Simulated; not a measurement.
# Se2K3NaO8, PBE: a self-consistent calculation at fixed positions

Program: an electronic-structure code (development build), plane waves with its own PAW datasets. The cell is strained, with displaced atoms. It was generated, and needn't be a real material.

## Input

Lengths are in Å, energies in eV and positions fractional. Keys for the starting density, mixing and convergence are left out.

```yaml
crystal:
  lattice:
    - [5.964492, -0.026022, -0.016146]
    - [-3.004782, 5.169973, 0.01233]
    - [-0.020646, 0.006286, 7.51691]
  atoms:
    - { symbol: Se, position: [0.356741, 0.676618, 0.254928] }
    - { symbol: Se, position: [0.694911, 0.378282, 0.744448] }
    - { symbol: K, position: [0.353142, 0.701784, 0.805776] }
    - { symbol: K, position: [0.634941, 0.332388, 0.174395] }
    - { symbol: K, position: [0.984702, 0.99639, 0.492204] }
    - { symbol: Na, position: [0.013908, 0.998746, 0.979859] }
    - { symbol: O, position: [0.328129, 0.656049, 0.486] }
    - { symbol: O, position: [0.682699, 0.337194, 0.529842] }
    - { symbol: O, position: [0.160806, 0.354243, 0.201468] }
    - { symbol: O, position: [0.625736, 0.821103, 0.178323] }
    - { symbol: O, position: [0.169199, 0.823729, 0.20289] }
    - { symbol: O, position: [0.383876, 0.189401, 0.827676] }
    - { symbol: O, position: [0.845505, 0.643935, 0.815117] }
    - { symbol: O, position: [0.808981, 0.146461, 0.800241] }
kpoints:
  mp_grid: { grid: [4, 4, 3], shift: [0.5, 0.5, 0.0] }
magnetization:
  spin_polarized: false
scf:
  occupations: { method: fermi_dirac }
  lower_state_search: "off"
hamiltonian:
  pseudopotentials: { kind: paw }
  xc: pbe
basis:
  ecutwfc: 420
```

## Result

- Free energy: -21573.7987 eV per cell, -1540.9856 eV per atom (its zero depends on the PAW datasets)
- Energy extrapolated to zero smearing: -21573.7987 eV per cell
- Valence electrons: 116
- k-points at the start of the run: 24
- Spin: not polarised

Electrons near each atom are the smooth valence density's integral over a sphere (radii in Å: Se 1.40, K 1.40, Na 1.40, O 0.95). The spheres may overlap, only waves up to 11 Å⁻¹ are summed, and the values aren't ionic charges.

| Atom | Electrons |
|---|---|
| Se 1 | 17.99 |
| Se 2 | 18.33 |
| K 3 | 7.86 |
| K 4 | 7.85 |
| K 5 | 7.81 |
| Na 6 | 8.45 |
| O 7 | 5.66 |
| O 8 | 5.77 |
| O 9 | 5.69 |
| O 10 | 5.99 |
| O 11 | 5.64 |
| O 12 | 5.70 |
| O 13 | 6.07 |
| O 14 | 5.60 |

Long-wave Fourier components of the smooth valence density, as its integral over the cell times exp(-iG·r), in electrons:

| h k l | d, Å | Re | Im |
|---|---|---|---|
| 0 0 1 | 7.517 | 6.99 | 1.31 |
| 1 -1 0 | 5.183 | -7.24 | -0.80 |
| 0 1 0 | 5.157 | -8.72 | 3.56 |
| 1 0 0 | 5.144 | -9.04 | 2.19 |
| 1 -1 -1 | 4.278 | -17.8 | -1.81 |
| 1 -1 1 | 4.256 | 28.8 | -4.29 |
| 0 1 1 | 4.256 | 26.1 | -1.75 |
| 1 0 -1 | 4.253 | 27.2 | -3.77 |
| 0 1 -1 | 4.249 | -13.3 | 0.98 |
| 1 0 1 | 4.237 | -21.9 | 2.79 |
| 0 0 2 | 3.758 | -30.7 | 1.54 |
| 1 -1 -2 | 3.051 | 20.9 | -3.28 |
| 1 0 -2 | 3.040 | 14.4 | -3.82 |
| 0 1 2 | 3.040 | 16.4 | 0.66 |

This state isn't known to be the ground state.
